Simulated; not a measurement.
# NbO2H2, a composed functional: a self-consistent calculation at fixed positions

Program: an electronic-structure code (development build), plane waves with its own PAW datasets. The system is an isolated atom, molecule or cluster in a periodic box.

## Input

Lengths are in Å, energies in eV and positions fractional. Keys for the starting density, mixing and convergence are left out.

```yaml
crystal:
  lattice:
    - [10.262916, 0.0, 0.0]
    - [0.0, 10.399796, 0.0]
    - [0.0, 0.0, 9.8786]
  atoms:
    - { symbol: Nb, position: [0.519253769, 0.526579138, 0.385312182] }
    - { symbol: O, position: [0.629116612, 0.381959418, 0.496294313] }
    - { symbol: H, position: [0.613324492, 0.366001877, 0.589874091] }
    - { symbol: O, position: [0.374437271, 0.633998123, 0.529607243] }
    - { symbol: H, position: [0.370883388, 0.591155265, 0.614687818] }
kpoints:
  mp_grid: { grid: [1, 1, 1], shift: [0.0, 0.0, 0.0] }
magnetization:
  spin_polarized: false
scf:
  occupations: { method: fermi_dirac }
  lower_state_search: "off"
hamiltonian:
  pseudopotentials: { kind: paw }
  xc: { exchange: r2scan, correlation: pbesol }
basis:
  ecutwfc: 500
```

## Result

- Free energy: -5736.2991 eV per cell, -1147.2598 eV per atom (its zero depends on the PAW datasets)
- Energy extrapolated to zero smearing: -5736.2006 eV per cell
- Valence electrons: 27
- k-points at the start of the run: 1
- Spin: not polarised

Electrons near each atom are the smooth valence density's integral over a sphere (radii in Å: Nb 1.40, O 0.95, H 0.66). The spheres may overlap, only waves up to 11 Å⁻¹ are summed, and the values aren't ionic charges.

| Atom | Electrons |
|---|---|
| Nb 1 | 10.85 |
| O 2 | 5.80 |
| H 3 | 1.09 |
| O 4 | 5.76 |
| H 5 | 1.10 |

Long-wave Fourier components of the smooth valence density, as its integral over the cell times exp(-iG·r), in electrons:

| h k l | d, Å | Re | Im |
|---|---|---|---|
| 0 1 0 | 10.400 | -21.5 | 2.26 |
| 1 0 0 | 10.263 | -21.4 | 1.42 |
| 0 0 1 | 9.879 | -22.5 | -5.75 |
| 1 1 0 | 7.305 | 24.0 | -3.57 |
| 1 -1 0 | 7.305 | 11.0 | 0.52 |
| 0 1 1 | 7.162 | 17.7 | 4.23 |
| 0 1 -1 | 7.162 | 17.3 | -7.40 |
| 1 0 1 | 7.117 | 19.2 | 4.68 |
| 1 0 -1 | 7.117 | 15.6 | -6.97 |
| 1 1 1 | 5.873 | -22.0 | -2.00 |
| 1 1 -1 | 5.873 | -18.3 | 7.42 |
| 1 -1 1 | 5.873 | -8.67 | -7.03 |
| 1 -1 -1 | 5.873 | -6.63 | 6.64 |
| 0 2 0 | 5.200 | 9.33 | -3.18 |

This state isn't known to be the ground state.
